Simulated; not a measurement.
# B4N8, a composed functional: a self-consistent calculation at fixed positions

Program: an electronic-structure code (development build), plane waves with its own PAW datasets. The cell is a known structure type with other elements put in, then strained and with its atoms displaced. It was generated, and needn't be a real material.

## Input

Lengths are in Å, energies in eV and positions fractional. Keys for the starting density, mixing and convergence are left out.

```yaml
crystal:
  lattice:
    - [0.016283, 4.682549, -0.01034]
    - [4.013691, -2.327173, -0.006115]
    - [0.021331, 0.016927, -7.572199]
  atoms:
    - { symbol: B, position: [0.66505, 0.325307, 0.817958] }
    - { symbol: B, position: [0.312892, 0.646488, 0.311792] }
    - { symbol: B, position: [0.654637, 0.32856, 0.19518] }
    - { symbol: B, position: [0.34607, 0.65817, 0.682567] }
    - { symbol: "N", position: [0.321621, 0.639632, 0.506918] }
    - { symbol: "N", position: [0.679942, 0.352399, 0.010479] }
    - { symbol: "N", position: [0.520597, 0.000357, 0.748801] }
    - { symbol: "N", position: [0.471165, 0.996228, 0.244383] }
    - { symbol: "N", position: [0.51002, 0.485334, 0.741275] }
    - { symbol: "N", position: [0.502993, 0.517232, 0.246543] }
    - { symbol: "N", position: [0.990229, 0.505719, 0.258123] }
    - { symbol: "N", position: [0.02572, 0.500475, 0.743349] }
kpoints:
  mp_grid: { grid: [5, 5, 3], shift: [0.0, 0.5, 0.0] }
magnetization:
  spin_polarized: false
scf:
  occupations: { method: fermi_dirac }
  lower_state_search: "off"
hamiltonian:
  pseudopotentials: { kind: paw }
  xc: { exchange: r2scan, correlation: pbe }
basis:
  ecutwfc: 500
```

## Result

- Free energy: -3690.8058 eV per cell, -307.5672 eV per atom (its zero depends on the PAW datasets)
- Energy extrapolated to zero smearing: -3690.7405 eV per cell
- Valence electrons: 52
- k-points at the start of the run: 38
- Spin: not polarised

Electrons near each atom are the smooth valence density's integral over a sphere (radii in Å: B 1.15, N 1.02). The spheres may overlap, only waves up to 11 Å⁻¹ are summed, and the values aren't ionic charges.

| Atom | Electrons |
|---|---|
| B 1 | 5.17 |
| B 2 | 5.44 |
| B 3 | 5.65 |
| B 4 | 5.84 |
| N 5 | 5.07 |
| N 6 | 5.00 |
| N 7 | 4.98 |
| N 8 | 4.98 |
| N 9 | 5.04 |
| N 10 | 5.05 |
| N 11 | 5.04 |
| N 12 | 4.92 |

Long-wave Fourier components of the smooth valence density, as its integral over the cell times exp(-iG·r), in electrons:

| h k l | d, Å | Re | Im |
|---|---|---|---|
| 0 0 1 | 7.572 | -0.56 | -0.23 |
| 1 0 0 | 4.059 | -15.1 | -0.38 |
| 1 -1 0 | 4.035 | -14.8 | 0.08 |
| 0 1 0 | 4.022 | -16.6 | -0.04 |
| 0 0 2 | 3.786 | -20.2 | -1.61 |
| 1 0 1 | 3.587 | -0.57 | 8.66 |
| 1 0 -1 | 3.567 | -0.05 | 9.05 |
| 1 -1 1 | 3.562 | -1.81 | -8.71 |
| 0 1 1 | 3.560 | 1.42 | -7.70 |
| 1 -1 -1 | 3.559 | 1.56 | -9.00 |
| 0 1 -1 | 3.544 | 0.36 | -8.12 |
| 1 0 2 | 2.778 | 5.11 | 1.48 |
| 0 1 2 | 2.764 | 4.06 | 0.35 |
| 1 -1 2 | 2.762 | 4.90 | 0.05 |

This state isn't known to be the ground state.
